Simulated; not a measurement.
# Se4K8, r2SCAN: a self-consistent calculation at fixed positions

Program: an electronic-structure code (development build), plane waves with its own PAW datasets. The cell is a known structure type with other elements put in, then strained and with its atoms displaced. It was generated, and needn't be a real material.

## Input

Lengths are in Å, energies in eV and positions fractional. Keys for the starting density, mixing and convergence are left out.

```yaml
crystal:
  lattice:
    - [8.546629, -0.090022, 0.041792]
    - [-0.053781, 5.041882, -0.108822]
    - [0.04484, -0.195438, 9.111511]
  atoms:
    - { symbol: Se, position: [0.222157, 0.223197, 0.396252] }
    - { symbol: Se, position: [0.256921, 0.725166, 0.880772] }
    - { symbol: Se, position: [0.725063, 0.262313, 0.083909] }
    - { symbol: Se, position: [0.76698, 0.760107, 0.597672] }
    - { symbol: K, position: [0.35298, 0.256967, 0.085388] }
    - { symbol: K, position: [0.127222, 0.76344, 0.579055] }
    - { symbol: K, position: [0.858712, 0.266832, 0.421531] }
    - { symbol: K, position: [0.643142, 0.760807, 0.931177] }
    - { symbol: K, position: [0.490641, 0.243494, 0.657011] }
    - { symbol: K, position: [0.034632, 0.729855, 0.192421] }
    - { symbol: K, position: [0.985727, 0.254548, 0.798003] }
    - { symbol: K, position: [0.544328, 0.755572, 0.333595] }
kpoints:
  mp_grid: { grid: [2, 4, 2], shift: [0.5, 0.5, 0.5] }
magnetization:
  spin_polarized: false
scf:
  occupations: { method: fermi_dirac }
  lower_state_search: "off"
hamiltonian:
  pseudopotentials: { kind: paw }
  xc: r2scan
basis:
  ecutwfc: 500
```

## Result

- Free energy: -34267.0200 eV per cell, -2855.5850 eV per atom (its zero depends on the PAW datasets)
- Energy extrapolated to zero smearing: -34267.0200 eV per cell
- Valence electrons: 136
- k-points at the start of the run: 8
- Spin: not polarised

Electrons near each atom are the smooth valence density's integral over a sphere (radii in Å: Se 1.40, K 1.40). The spheres may overlap, only waves up to 11 Å⁻¹ are summed, and the values aren't ionic charges.

| Atom | Electrons |
|---|---|
| Se 1 | 15.06 |
| Se 2 | 15.02 |
| Se 3 | 15.05 |
| Se 4 | 15.08 |
| K 5 | 7.88 |
| K 6 | 7.93 |
| K 7 | 7.91 |
| K 8 | 7.91 |
| K 9 | 7.82 |
| K 10 | 7.82 |
| K 11 | 7.82 |
| K 12 | 7.84 |

Long-wave Fourier components of the smooth valence density, as the integral over the cell of the density times exp(-iG·r), in electrons:

| h k l | d, Å | Re | Im |
|---|---|---|---|
| 0 0 1 | 9.105 | -3.42 | 1.50 |
| 1 0 0 | 8.545 | 2.20 | 1.03 |
| 1 0 1 | 6.259 | -10.3 | 0.94 |
| 1 0 -1 | 6.202 | -10.1 | -0.94 |
| 0 1 0 | 5.038 | -0.56 | 0.00 |
| 0 0 2 | 4.552 | 14.4 | 0.26 |
| 0 1 -1 | 4.490 | 15.4 | -1.09 |
| 1 -1 0 | 4.380 | -0.17 | -1.49 |
| 0 1 1 | 4.330 | -25.7 | -1.56 |
| 1 1 0 | 4.301 | -1.57 | 0.57 |
| 2 0 0 | 4.272 | -32.2 | -9.14 |
| 1 0 2 | 4.033 | 25.7 | 9.33 |
| 1 -1 1 | 4.013 | -29.7 | -1.07 |
| 1 0 -2 | 4.003 | -33.6 | 5.11 |

This state isn't known to be the ground state.
